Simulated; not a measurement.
# TbTe, r2SCAN with spin-orbit coupling: a self-consistent calculation at fixed positions

Program: an electronic-structure code (development build), plane waves with its own PAW datasets. The cell is a known structure type with other elements put in, then strained and with its atoms displaced. It was generated, and needn't be a real material.

## Input

Lengths are in Å, energies in eV and positions fractional. Keys for the starting density, mixing and convergence are left out.

```yaml
crystal:
  lattice:
    - [-0.009522, 2.944061, 2.951601]
    - [2.964472, -0.035515, 2.977595]
    - [2.952308, 2.95789, -0.023352]
  atoms:
    - { symbol: Tb, position: [0.991561, 0.051056, 0.018964], spin: 6, spin_axis: [0.70643, 0.70776, -0.00559] }
    - { symbol: Te, position: [0.518171, 0.532623, 0.415099] }
kpoints:
  mp_grid: { grid: [5, 5, 5], shift: [0.5, 0.5, 0.0] }
magnetization:
  noncollinear: true
  spin_orbit: true
scf:
  occupations: { method: fermi_dirac }
hamiltonian:
  pseudopotentials: { kind: paw_fr }
  xc: r2scan
basis:
  ecutwfc: 500
```

## Result

- Free energy: -16922.9021 eV per cell, -8461.4511 eV per atom (its zero depends on the PAW datasets)
- Energy extrapolated to zero smearing: -16922.8634 eV per cell
- Valence electrons: 35
- k-points at the start of the run: 125
- Spin: spinor wavefunctions
- Total spin moment of the cell: about (4.1, 4.1, 0.0) μB

Electrons near each atom are the smooth valence density's integral over a sphere (radii in Å: Tb 1.40, Te 1.40). The spheres may overlap, only waves up to 11 Å⁻¹ are summed, and the values aren't ionic charges. The spin moments are the program's own, under a smooth weight round each atom that overlaps its neighbours', so an atom can show some of a neighbour's spin and they needn't add up to the total.

| Atom | Electrons | Spin moment (x, y, z), μB |
|---|---|---|
| Tb 1 | 16.98 | 3.93, 3.94, -0.03 |
| Te 2 | 14.50 | -0.01, -0.01, 0.00 |

Long-wave Fourier components of the smooth valence density, as the integral over the cell of the density times exp(-iG·r), in electrons:

| h k l | d, Å | Re | Im |
|---|---|---|---|
| 0 1 0 | 3.457 | 1.73 | -1.87 |
| 0 0 1 | 3.438 | 3.57 | -6.92 |
| 1 0 0 | 3.417 | 2.21 | 1.88 |
| 1 1 1 | 3.402 | 1.48 | -7.04 |
| 1 1 0 | 2.976 | 20.0 | -5.97 |
| 1 0 1 | 2.968 | 20.0 | 3.03 |
| 0 1 1 | 2.963 | 19.1 | -1.88 |
| 0 1 -1 | 2.119 | 12.8 | -6.00 |
| 1 -1 0 | 2.105 | 13.9 | 3.54 |
| 1 2 1 | 2.101 | 12.5 | -5.22 |
| 1 0 -1 | 2.099 | 13.1 | -2.46 |
| 1 1 2 | 2.090 | 11.7 | 0.40 |
| 2 1 1 | 2.084 | 13.9 | -2.01 |
| 1 2 0 | 1.803 | 1.03 | -1.10 |

This state isn't known to be the ground state. An open f shell has many self-consistent states, and a run often ends in a higher one.
